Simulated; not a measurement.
# Nb2P6Li2, a composed functional: a self-consistent calculation at fixed positions

Program: an electronic-structure code (development build), plane waves with its own PAW datasets. The cell is a known structure type with other elements put in, at an estimated volume. It was generated, and needn't be a real material.

## Input

Lengths are in Å, energies in eV and positions fractional. Keys for the starting density, mixing and convergence are left out.

```yaml
crystal:
  lattice:
    - [5.96245709, 0.0, 0.0]
    - [-2.98122854, 5.16364403, 0.0]
    - [-2.98122854, 1.72121501, 5.35065596]
  atoms:
    - { symbol: Nb, position: [6.0e-05, 0.99994, 0.00018] }
    - { symbol: Nb, position: [0.50006, 0.49994, 0.50018] }
    - { symbol: P, position: [0.11231, 0.28041, 0.19026] }
    - { symbol: P, position: [0.71959, 0.64164, 0.19026] }
    - { symbol: P, position: [0.35836, 0.88769, 0.19026] }
    - { symbol: P, position: [0.21959, 0.38769, 0.69026] }
    - { symbol: P, position: [0.85836, 0.78041, 0.69026] }
    - { symbol: P, position: [0.61231, 0.14164, 0.69026] }
    - { symbol: Li, position: [0.2815, 0.7185, 0.8445] }
    - { symbol: Li, position: [0.7815, 0.2185, 0.3445] }
kpoints:
  mp_grid: { grid: [4, 4, 4], shift: [0.0, 0.0, 0.5] }
magnetization:
  spin_polarized: false
scf:
  occupations: { method: methfessel_paxton, width: 0.0544 }
  lower_state_search: "off"
hamiltonian:
  pseudopotentials: { kind: paw }
  xc: { exchange: { b88: 0.9, rpbe: 0.1 }, correlation: lyp }
basis:
  ecutwfc: 420
```

## Result

- Free energy: -14092.3526 eV per cell, -1409.2353 eV per atom (its zero depends on the PAW datasets)
- Energy extrapolated to zero smearing: -14092.3522 eV per cell
- Valence electrons: 62
- k-points at the start of the run: 10
- Spin: not polarised

Electrons near each atom are the smooth valence density's integral over a sphere (radii in Å: Nb 1.40, P 1.39, Li 1.40). The spheres may overlap, only waves up to 11 Å⁻¹ are summed, and the values aren't ionic charges.

| Atom | Electrons |
|---|---|
| Nb 1 | 12.30 |
| Nb 2 | 12.30 |
| P 3 | 4.78 |
| P 4 | 4.78 |
| P 5 | 4.78 |
| P 6 | 4.78 |
| P 7 | 4.78 |
| P 8 | 4.78 |
| Li 9 | 3.09 |
| Li 10 | 3.09 |

Long-wave Fourier components of the smooth valence density, as its integral over the cell times exp(-iG·r), in electrons:

| h k l | d, Å | Re | Im |
|---|---|---|---|
| 1 0 -1 | 4.343 | 17.0 | -2.94 |
| 0 1 1 | 4.343 | 17.0 | 2.94 |
| 1 -1 0 | 4.343 | 17.0 | 2.94 |
| 1 -1 -2 | 3.169 | 15.5 | 3.30 |
| 1 0 1 | 3.169 | 15.5 | -3.30 |
| 0 1 -1 | 3.169 | 15.5 | 3.30 |
| 2 -1 -1 | 2.981 | 12.3 | 0.00 |
| 1 1 0 | 2.981 | 12.3 | 0.00 |
| 1 -2 -1 | 2.981 | 12.3 | 0.00 |
| 0 0 2 | 2.675 | 4.69 | -2.48 |
| 2 -1 0 | 2.604 | 5.49 | 2.24 |
| 2 -1 -2 | 2.604 | -5.49 | 2.24 |
| 1 1 1 | 2.604 | -5.49 | -2.24 |
| 1 -2 -2 | 2.604 | 5.49 | -2.24 |

This state isn't known to be the ground state.
